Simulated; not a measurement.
# Pt4Si4, a composed functional: a self-consistent calculation at fixed positions

Program: an electronic-structure code (development build), plane waves with its own PAW datasets. The cell is a known structure type with other elements put in, at an estimated volume. It was generated, and needn't be a real material.

## Input

Lengths are in Å, energies in eV and positions fractional. Keys for the starting density, mixing and convergence are left out.

```yaml
crystal:
  lattice:
    - [6.287296, 0.0, 0.0]
    - [0.0, 5.739861, 0.0]
    - [0.0, 0.0, 3.46606]
  atoms:
    - { symbol: Pt, position: [0.19, 0.007, 0.25] }
    - { symbol: Pt, position: [0.81, 0.993, 0.75] }
    - { symbol: Pt, position: [0.69, 0.493, 0.75] }
    - { symbol: Pt, position: [0.31, 0.507, 0.25] }
    - { symbol: Si, position: [0.57, 0.19, 0.25] }
    - { symbol: Si, position: [0.43, 0.81, 0.75] }
    - { symbol: Si, position: [0.07, 0.31, 0.75] }
    - { symbol: Si, position: [0.93, 0.69, 0.25] }
kpoints:
  mp_grid: { grid: [2, 2, 4], shift: [0, 0, 0] }
magnetization:
  spin_polarized: false
scf:
  occupations: { method: fermi_dirac }
hamiltonian:
  pseudopotentials: { kind: paw }
  xc: { preset: r2scan0, exx: 0.343 }
basis:
  ecutwfc: 500
```

## Result

The hybrid ran on the mesh above. Its free energy and density were then corrected to a 3×3×5 mesh, by adding the change that an r2SCAN run showed between the two meshes.

- Free energy: -52689.1673 eV per cell, -6586.1459 eV per atom (its zero depends on the PAW datasets)
- Valence electrons: 88
- k-points at the start of the run: 12
- Spin: not polarised

Electrons near each atom are the smooth valence density's integral over a sphere (radii in Å: Pt 1.40, Si 1.40). The spheres may overlap, only waves up to 11 Å⁻¹ are summed, and the values aren't ionic charges.

| Atom | Electrons |
|---|---|
| Pt 1 | 17.25 |
| Pt 2 | 17.25 |
| Pt 3 | 17.25 |
| Pt 4 | 17.25 |
| Si 5 | 3.49 |
| Si 6 | 3.49 |
| Si 7 | 3.49 |
| Si 8 | 3.49 |

Long-wave Fourier components of the smooth valence density, as its integral over the cell times exp(-iG·r), in electrons:

| h k l | d, Å | Re | Im |
|---|---|---|---|
| 1 1 0 | 4.239 | 17.6 | 0.00 |
| 1 -1 0 | 4.239 | 17.6 | 0.00 |
| 2 0 0 | 3.144 | -30.3 | 0.00 |
| 1 0 1 | 3.035 | -39.1 | 0.00 |
| 1 0 -1 | 3.035 | 39.1 | 0.00 |
| 0 2 0 | 2.870 | 39.1 | 0.00 |
| 2 1 0 | 2.757 | -3.26 | 0.00 |
| 2 -1 0 | 2.757 | 3.26 | 0.00 |
| 1 1 1 | 2.683 | 1.58 | 0.00 |
| 1 1 -1 | 2.683 | -1.58 | 0.00 |
| 1 -1 1 | 2.683 | -1.58 | 0.00 |
| 1 -1 -1 | 2.683 | 1.58 | 0.00 |
| 1 2 0 | 2.611 | -2.37 | 0.00 |
| 1 -2 0 | 2.611 | 2.37 | 0.00 |

This state isn't known to be the ground state.
